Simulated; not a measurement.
# FeO3Te, PBE0: a self-consistent calculation at fixed positions

Program: an electronic-structure code (development build), plane waves with its own PAW datasets. The cell is a known structure type with other elements put in, at an estimated volume. It was generated, and needn't be a real material.

## Input

Lengths are in Å, energies in eV and positions fractional. Keys for the starting density, mixing and convergence are left out.

```yaml
crystal:
  lattice:
    - [3.866236, 0.0, 0.0]
    - [0.0, 3.866236, 0.0]
    - [0.0, 0.0, 3.866236]
  atoms:
    - { symbol: Fe, position: [0.5, 0.5, 0.5], spin: 4.0 }
    - { symbol: O, position: [0.5, 0.5, 0.0] }
    - { symbol: O, position: [0.0, 0.5, 0.5] }
    - { symbol: O, position: [0.5, 0.0, 0.5] }
    - { symbol: Te, position: [0.0, 0.0, 0.0] }
kpoints:
  mp_grid: { grid: [5, 5, 5], shift: [0, 0, 0] }
magnetization:
  spin_polarized: true
scf:
  occupations: { method: fermi_dirac }
hamiltonian:
  pseudopotentials: { kind: paw }
  xc: pbe0
basis:
  ecutwfc: 420
```

## Result

- Free energy: -13159.1082 eV per cell, -2631.8216 eV per atom (its zero depends on the PAW datasets)
- Energy extrapolated to zero smearing: -13159.0987 eV per cell
- Valence electrons: 50
- k-points at the start of the run: 10
- Spin: collinear
- Total spin moment of the cell: about 5.2 μB

Electrons near each atom are the smooth valence density's integral over a sphere (radii in Å: Fe 1.40, O 0.95, Te 1.40). The spheres may overlap, only waves up to 11 Å⁻¹ are summed, and the values aren't ionic charges. The spin moments are the program's own, from other spheres that don't overlap.

| Atom | Electrons | Spin moment, μB |
|---|---|---|
| Fe 1 | 16.47 | 4.02 |
| O 2 | 5.68 | 0.19 |
| O 3 | 5.68 | 0.19 |
| O 4 | 5.68 | 0.19 |
| Te 5 | 13.45 | 0.12 |

Long-wave Fourier components of the smooth valence density, as its integral over the cell times exp(-iG·r), in electrons:

| h k l | d, Å | Re | Im |
|---|---|---|---|
| 0 0 1 | 3.866 | -6.64 | 0.00 |
| 0 1 0 | 3.866 | -6.64 | 0.00 |
| 1 0 0 | 3.866 | -6.64 | 0.00 |
| 0 1 1 | 2.734 | 14.8 | 0.00 |
| 0 1 -1 | 2.734 | 14.8 | 0.00 |
| 1 0 1 | 2.734 | 14.8 | 0.00 |
| 1 0 -1 | 2.734 | 14.8 | 0.00 |
| 1 1 0 | 2.734 | 14.8 | 0.00 |
| 1 -1 0 | 2.734 | 14.8 | 0.00 |
| 1 1 1 | 2.232 | 8.12 | 0.00 |
| 1 1 -1 | 2.232 | 8.12 | 0.00 |
| 1 -1 1 | 2.232 | 8.12 | 0.00 |
| 1 -1 -1 | 2.232 | 8.12 | 0.00 |
| 0 0 2 | 1.933 | 22.4 | 0.00 |

This state isn't known to be the ground state. A hybrid can settle in a wrong state on a partly filled d or f shell, so these values are doubtful.
